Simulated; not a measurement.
# Na3F3O3MoCl, r2SCAN: a self-consistent calculation at fixed positions

Program: an electronic-structure code (development build), plane waves with its own PAW datasets. The cell is a crystal's, with a point defect. It was generated, and needn't be a real material.

## Input

Lengths are in Å, energies in eV and positions fractional. Keys for the starting density, mixing and convergence are left out.

```yaml
crystal:
  lattice:
    - [0.044106, -3.334511, 4.872685]
    - [2.828794, -1.831961, -4.880548]
    - [6.115234, -0.033427, 0.032454]
  atoms:
    - { symbol: Na, position: [0.269355, 0.510078, 0.29205] }
    - { symbol: F, position: [0.763888, 0.917533, 0.6934] }
    - { symbol: F, position: [0.377442, 0.193257, 0.725672] }
    - { symbol: F, position: [0.146623, 0.458585, 0.715244] }
    - { symbol: O, position: [0.281133, 0.16583, 0.165381] }
    - { symbol: O, position: [0.676734, 0.918411, 0.179222] }
    - { symbol: O, position: [0.913196, 0.58386, 0.162212] }
    - { symbol: Mo, position: [0.979744, 0.015099, 0.006823] }
    - { symbol: Na, position: [0.734465, 0.463703, 0.772001] }
    - { symbol: Na, position: [0.515628, 0.015515, 0.470944] }
    - { symbol: Cl, position: [0.334899, 0.562528, 0.867309] }
kpoints:
  mp_grid: { grid: [4, 4, 4], shift: [0.5, 0.0, 0.0] }
magnetization:
  spin_polarized: false
scf:
  occupations: { method: fermi_dirac, width: 0.0246 }
  lower_state_search: "off"
hamiltonian:
  pseudopotentials: { kind: paw }
  xc: r2scan
basis:
  ecutwfc: 500
```

## Result

- Free energy: -14648.1415 eV per cell, -1331.6492 eV per atom (its zero depends on the PAW datasets)
- Energy extrapolated to zero smearing: -14648.1283 eV per cell
- Valence electrons: 87
- k-points at the start of the run: 32
- Spin: not polarised

Electrons near each atom are the smooth valence density's integral over a sphere (radii in Å: Na 1.40, F 0.96, O 0.95, Mo 1.40, Cl 1.28). The spheres may overlap, only waves up to 11 Å⁻¹ are summed, and the values aren't ionic charges.

| Atom | Electrons |
|---|---|
| Na 1 | 8.41 |
| F 2 | 6.72 |
| F 3 | 6.74 |
| F 4 | 7.01 |
| O 5 | 5.61 |
| O 6 | 5.77 |
| O 7 | 5.52 |
| Mo 8 | 13.19 |
| Na 9 | 8.37 |
| Na 10 | 8.58 |
| Cl 11 | 7.27 |

Long-wave Fourier components of the smooth valence density, as its integral over the cell times exp(-iG·r), in electrons:

| h k l | d, Å | Re | Im |
|---|---|---|---|
| 0 0 1 | 5.080 | 9.21 | 6.43 |
| 1 -1 0 | 4.887 | 8.42 | 9.59 |
| 0 1 1 | 4.859 | 6.30 | -5.34 |
| 1 0 0 | 4.821 | -0.75 | -3.20 |
| 1 0 1 | 4.275 | 10.2 | -1.15 |
| 0 1 0 | 4.264 | 2.52 | -4.72 |
| 1 -1 -1 | 4.215 | 12.5 | -3.91 |
| 1 -1 1 | 3.087 | 18.4 | -0.33 |
| 0 1 2 | 3.054 | 22.6 | -6.57 |
| 1 0 -1 | 3.031 | 19.6 | 2.76 |
| 1 -2 -1 | 2.965 | 13.9 | -0.43 |
| 1 1 1 | 2.956 | 13.9 | -1.28 |
| 2 -1 0 | 2.952 | 15.2 | -0.20 |
| 1 0 2 | 2.636 | 8.06 | -3.42 |

This state isn't known to be the ground state.
